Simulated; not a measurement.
# Cl6Tl2Pb2, r2SCAN: a self-consistent calculation at fixed positions

Program: an electronic-structure code (development build), plane waves with its own PAW datasets. The cell is a known structure type with other elements put in, at an estimated volume. It was generated, and needn't be a real material.

## Input

Lengths are in Å, energies in eV and positions fractional. Keys for the starting density, mixing and convergence are left out.

```yaml
crystal:
  lattice:
    - [4.210555, 0.0, 0.0]
    - [2.105277, -6.775579, 0.0]
    - [0.0, 0.0, -10.794497]
  atoms:
    - { symbol: Cl, position: [0.9224, 0.1552, 0.75] }
    - { symbol: Cl, position: [0.0776, 0.8448, 0.25] }
    - { symbol: Tl, position: [0.2489, 0.5022, 0.75] }
    - { symbol: Tl, position: [0.7511, 0.4978, 0.25] }
    - { symbol: Cl, position: [0.6436, 0.7128, 0.9435] }
    - { symbol: Cl, position: [0.3564, 0.2872, 0.4435] }
    - { symbol: Cl, position: [0.3564, 0.2872, 0.0565] }
    - { symbol: Cl, position: [0.6436, 0.7128, 0.5565] }
    - { symbol: Pb, position: [0.0, 0.0, 0.0] }
    - { symbol: Pb, position: [0.0, 0.0, 0.5] }
kpoints:
  mp_grid: { grid: [5, 3, 2], shift: [0.5, 0.5, 0.0] }
magnetization:
  spin_polarized: false
scf:
  occupations: { method: fermi_dirac }
  lower_state_search: "off"
hamiltonian:
  pseudopotentials: { kind: paw }
  xc: r2scan
basis:
  ecutwfc: 500
```

## Result

- Free energy: -53273.0861 eV per cell, -5327.3086 eV per atom (its zero depends on the PAW datasets)
- Energy extrapolated to zero smearing: -53273.0861 eV per cell
- Valence electrons: 96
- k-points at the start of the run: 16
- Spin: not polarised

Electrons near each atom are the smooth valence density's integral over a sphere (radii in Å: Cl 1.28, Tl 1.40, Pb 1.40). The spheres may overlap, only waves up to 11 Å⁻¹ are summed, and the values aren't ionic charges.

| Atom | Electrons |
|---|---|
| Cl 1 | 6.20 |
| Cl 2 | 6.20 |
| Tl 3 | 11.11 |
| Tl 4 | 11.11 |
| Cl 5 | 6.19 |
| Cl 6 | 6.19 |
| Cl 7 | 6.19 |
| Cl 8 | 6.19 |
| Pb 9 | 11.75 |
| Pb 10 | 11.75 |

Long-wave Fourier components of the smooth valence density, as the integral over the cell of the density times exp(-iG·r), in electrons:

| h k l | d, Å | Re | Im |
|---|---|---|---|
| 0 1 0 | 6.776 | 2.70 | 0.00 |
| 0 1 1 | 5.739 | 1.47 | 0.00 |
| 0 1 -1 | 5.739 | -1.47 | 0.00 |
| 0 0 2 | 5.397 | 7.24 | 0.00 |
| 0 1 2 | 4.222 | 28.4 | 0.00 |
| 0 1 -2 | 4.222 | 28.4 | 0.00 |
| 1 0 0 | 4.021 | 15.3 | 0.00 |
| 1 1 0 | 4.021 | 15.3 | 0.00 |
| 1 0 1 | 3.768 | 7.60 | 0.00 |
| 1 0 -1 | 3.768 | -7.60 | 0.00 |
| 1 1 1 | 3.768 | -7.60 | 0.00 |
| 1 1 -1 | 3.768 | 7.60 | 0.00 |
| 0 2 0 | 3.388 | 14.4 | 0.00 |
| 0 2 1 | 3.232 | 10.1 | 0.00 |

This state isn't known to be the ground state.
